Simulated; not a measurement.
# Li2Nb2O6, PBE: a self-consistent calculation at fixed positions

Program: an electronic-structure code (development build), plane waves with its own PAW datasets. The cell is strained, with displaced atoms. It was generated, and needn't be a real material.

## Input

Lengths are in Å, energies in eV and positions fractional. Keys for the starting density, mixing and convergence are left out.

```yaml
crystal:
  lattice:
    - [2.627665, 4.49436, -0.016735]
    - [-2.702742, 4.537705, 0.120718]
    - [-0.095975, -2.957836, 4.549305]
  atoms:
    - { symbol: Li, position: [0.26603, 0.289358, 0.853689] }
    - { symbol: Li, position: [0.784974, 0.789238, 0.358013] }
    - { symbol: Nb, position: [0.004775, 0.999918, 0.021467] }
    - { symbol: Nb, position: [0.528736, 0.509295, 0.547686] }
    - { symbol: O, position: [0.163318, 0.36323, 0.256909] }
    - { symbol: O, position: [0.758013, 0.148866, 0.24884] }
    - { symbol: O, position: [0.352544, 0.743499, 0.240134] }
    - { symbol: O, position: [0.253819, 0.862219, 0.744158] }
    - { symbol: O, position: [0.842388, 0.641658, 0.721573] }
    - { symbol: O, position: [0.622627, 0.246562, 0.732775] }
kpoints:
  mp_grid: { grid: [4, 4, 4], shift: [0.0, 0.0, 0.5] }
magnetization:
  spin_polarized: false
scf:
  occupations: { method: fermi_dirac, width: 0.0123 }
  lower_state_search: "off"
hamiltonian:
  pseudopotentials: { kind: paw }
  xc: pbe
basis:
  ecutwfc: 420
```

## Result

- Free energy: -12928.4024 eV per cell, -1292.8402 eV per atom (its zero depends on the PAW datasets)
- Energy extrapolated to zero smearing: -12928.4024 eV per cell
- Valence electrons: 68
- k-points at the start of the run: 32
- Spin: not polarised

Electrons near each atom are the smooth valence density's integral over a sphere (radii in Å: Li 1.40, Nb 1.40, O 0.95). The spheres may overlap, only waves up to 11 Å⁻¹ are summed, and the values aren't ionic charges.

| Atom | Electrons |
|---|---|
| Li 1 | 2.92 |
| Li 2 | 2.85 |
| Nb 3 | 11.96 |
| Nb 4 | 12.59 |
| O 5 | 5.71 |
| O 6 | 5.76 |
| O 7 | 5.78 |
| O 8 | 5.74 |
| O 9 | 5.88 |
| O 10 | 5.83 |

Long-wave Fourier components of the smooth valence density, as its integral over the cell times exp(-iG·r), in electrons:

| h k l | d, Å | Re | Im |
|---|---|---|---|
| 0 0 1 | 4.579 | -1.34 | 1.36 |
| 0 1 0 | 4.454 | -0.31 | 0.38 |
| 1 0 0 | 4.282 | -0.81 | 0.51 |
| 1 1 -1 | 4.261 | -0.33 | 1.08 |
| 1 0 -1 | 3.856 | 18.3 | -0.23 |
| 1 1 0 | 3.812 | 17.9 | 0.01 |
| 0 1 -1 | 3.736 | 18.2 | 0.73 |
| 0 1 1 | 2.833 | 9.87 | -5.14 |
| 1 1 -2 | 2.704 | 8.51 | 6.12 |
| 1 0 1 | 2.700 | 8.07 | -7.86 |
| 1 -1 0 | 2.662 | 4.88 | -0.91 |
| 1 2 -1 | 2.638 | 4.11 | 0.81 |
| 2 1 -1 | 2.603 | 2.52 | 1.92 |
| 1 0 -2 | 2.388 | -0.27 | -0.64 |

This state isn't known to be the ground state.
